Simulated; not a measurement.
# S4Sb4I4, PBE: a self-consistent calculation at fixed positions

Program: an electronic-structure code (development build), plane waves with its own PAW datasets. The cell is a crystal's, with a point defect. It was generated, and needn't be a real material.

## Input

Lengths are in Å, energies in eV and positions fractional. Keys for the starting density, mixing and convergence are left out.

```yaml
crystal:
  lattice:
    - [8.404774, -0.221159, 0.119216]
    - [-0.26295, 10.389243, -0.161142]
    - [0.057369, -0.06522, 4.017949]
  atoms:
    - { symbol: S, position: [0.843439, 0.070139, 0.268702] }
    - { symbol: S, position: [0.144406, 0.961958, 0.769458] }
    - { symbol: S, position: [0.358555, 0.455595, 0.288081] }
    - { symbol: Sb, position: [0.667963, 0.538542, 0.706269] }
    - { symbol: Sb, position: [0.101804, 0.135608, 0.264006] }
    - { symbol: Sb, position: [0.896951, 0.878314, 0.699577] }
    - { symbol: Sb, position: [0.6039, 0.379773, 0.228981] }
    - { symbol: S, position: [0.395416, 0.603708, 0.7461] }
    - { symbol: I, position: [0.515255, 0.838282, 0.206429] }
    - { symbol: I, position: [0.497236, 0.164487, 0.700936] }
    - { symbol: I, position: [0.003162, 0.675523, 0.285784] }
    - { symbol: I, position: [0.995463, 0.318648, 0.734473] }
kpoints:
  mp_grid: { grid: [2, 2, 5], shift: [0.5, 0.0, 0.0] }
magnetization:
  spin_polarized: false
scf:
  occupations: { method: fermi_dirac, width: 0.0177 }
  lower_state_search: "off"
hamiltonian:
  pseudopotentials: { kind: paw }
  xc: pbe
basis:
  ecutwfc: 420
```

## Result

- Free energy: -59595.8993 eV per cell, -4966.3249 eV per atom (its zero depends on the PAW datasets)
- Energy extrapolated to zero smearing: -59595.8993 eV per cell
- Valence electrons: 152
- k-points at the start of the run: 10
- Spin: not polarised

Electrons near each atom are the smooth valence density's integral over a sphere (radii in Å: S 1.32, Sb 1.40, I 1.40). The spheres may overlap, only waves up to 11 Å⁻¹ are summed, and the values aren't ionic charges.

| Atom | Electrons |
|---|---|
| S 1 | 5.41 |
| S 2 | 5.45 |
| S 3 | 5.33 |
| Sb 4 | 13.26 |
| Sb 5 | 13.13 |
| Sb 6 | 13.08 |
| Sb 7 | 13.38 |
| S 8 | 5.12 |
| I 9 | 14.99 |
| I 10 | 15.05 |
| I 11 | 15.09 |
| I 12 | 15.12 |

Long-wave Fourier components of the smooth valence density, as its integral over the cell times exp(-iG·r), in electrons:

| h k l | d, Å | Re | Im |
|---|---|---|---|
| 0 1 0 | 10.375 | -1.02 | -6.73 |
| 1 0 0 | 8.394 | 2.88 | 14.6 |
| 1 -1 0 | 6.694 | 17.2 | -12.4 |
| 1 1 0 | 6.369 | 5.34 | -6.69 |
| 0 2 0 | 5.188 | -8.04 | 2.79 |
| 1 -2 0 | 4.517 | 4.22 | 11.9 |
| 1 2 0 | 4.316 | -23.5 | -0.26 |
| 2 0 0 | 4.197 | 51.5 | -14.5 |
| 0 0 1 | 4.015 | -11.1 | -0.56 |
| 2 -1 0 | 3.962 | 22.1 | 12.3 |
| 2 1 0 | 3.824 | -7.60 | 6.55 |
| 0 1 -1 | 3.784 | -10.2 | 2.97 |
| 0 1 1 | 3.707 | 12.7 | 0.77 |
| 1 0 1 | 3.661 | -14.2 | 0.22 |

This state isn't known to be the ground state.
